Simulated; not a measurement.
# O4Bi2K2, a composed functional: a self-consistent calculation at fixed positions

Program: an electronic-structure code (development build), plane waves with its own PAW datasets. The cell is disordered. It was generated, and needn't be a real material. It carries a charge of +1 e.

## Input

Lengths are in Å, energies in eV and positions fractional. Keys for the starting density, mixing and convergence are left out.

```yaml
crystal:
  lattice:
    - [5.729658, -0.24406, -0.144325]
    - [-0.801528, 4.196002, 0.065264]
    - [-0.262528, -0.353391, 7.165381]
  atoms:
    - { symbol: O, position: [0.53884, 0.079746, 0.278656] }
    - { symbol: O, position: [0.998524, 0.788409, 0.208139] }
    - { symbol: O, position: [0.807185, 0.461037, 0.731101] }
    - { symbol: O, position: [0.513134, 0.147222, 0.704432] }
    - { symbol: Bi, position: [0.979508, 0.19354, 0.977898] }
    - { symbol: Bi, position: [0.862326, 0.969593, 0.581464] }
    - { symbol: K, position: [0.295393, 0.587947, 0.489699] }
    - { symbol: K, position: [0.542727, 0.568565, 0.03001] }
kpoints:
  mp_grid: { grid: [3, 4, 3], shift: [0.0, 0.5, 0.0] }
magnetization:
  spin_polarized: false
scf:
  occupations: { method: fermi_dirac }
  lower_state_search: "off"
hamiltonian:
  pseudopotentials: { kind: paw }
  xc:
    exchange: { pbe: { weight: 1.0, kappa: 0.811, mu: 0.1115 } }
    correlation: pbe
total_charge: 1
basis:
  ecutwfc: 420
```

## Result

- Free energy: -29656.9659 eV per cell, -3707.1207 eV per atom (its zero depends on the PAW datasets)
- Energy extrapolated to zero smearing: -29656.8528 eV per cell
- Valence electrons: 71
- k-points at the start of the run: 18
- Spin: not polarised

Electrons near each atom are the smooth valence density's integral over a sphere (radii in Å: O 0.95, Bi 1.40, K 1.40). The spheres may overlap, only waves up to 11 Å⁻¹ are summed, and the values aren't ionic charges.

| Atom | Electrons |
|---|---|
| O 1 | 5.25 |
| O 2 | 5.31 |
| O 3 | 5.41 |
| O 4 | 5.30 |
| Bi 5 | 12.52 |
| Bi 6 | 12.52 |
| K 7 | 7.83 |
| K 8 | 7.86 |

Long-wave Fourier components of the smooth valence density, as the integral over the cell of the density times exp(-iG·r), in electrons:

| h k l | d, Å | Re | Im |
|---|---|---|---|
| 0 0 1 | 7.160 | -0.39 | 5.94 |
| 1 0 0 | 5.571 | 6.93 | 12.6 |
| 1 0 -1 | 4.548 | 11.9 | -1.54 |
| 1 0 1 | 4.260 | -4.42 | 4.29 |
| 0 1 0 | 4.155 | 6.42 | -4.42 |
| 1 -1 0 | 3.776 | 4.21 | 8.05 |
| 0 1 -1 | 3.659 | -14.1 | -6.89 |
| 0 0 2 | 3.580 | 7.01 | -11.1 |
| 0 1 1 | 3.531 | 2.49 | -8.65 |
| 1 -1 -1 | 3.352 | 6.97 | -0.82 |
| 1 -1 1 | 3.329 | 3.35 | 0.16 |
| 1 0 -2 | 3.108 | -0.26 | -2.53 |
| 1 1 0 | 3.013 | 10.0 | 6.68 |
| 1 0 2 | 2.924 | 12.7 | -7.09 |

This state isn't known to be the ground state.
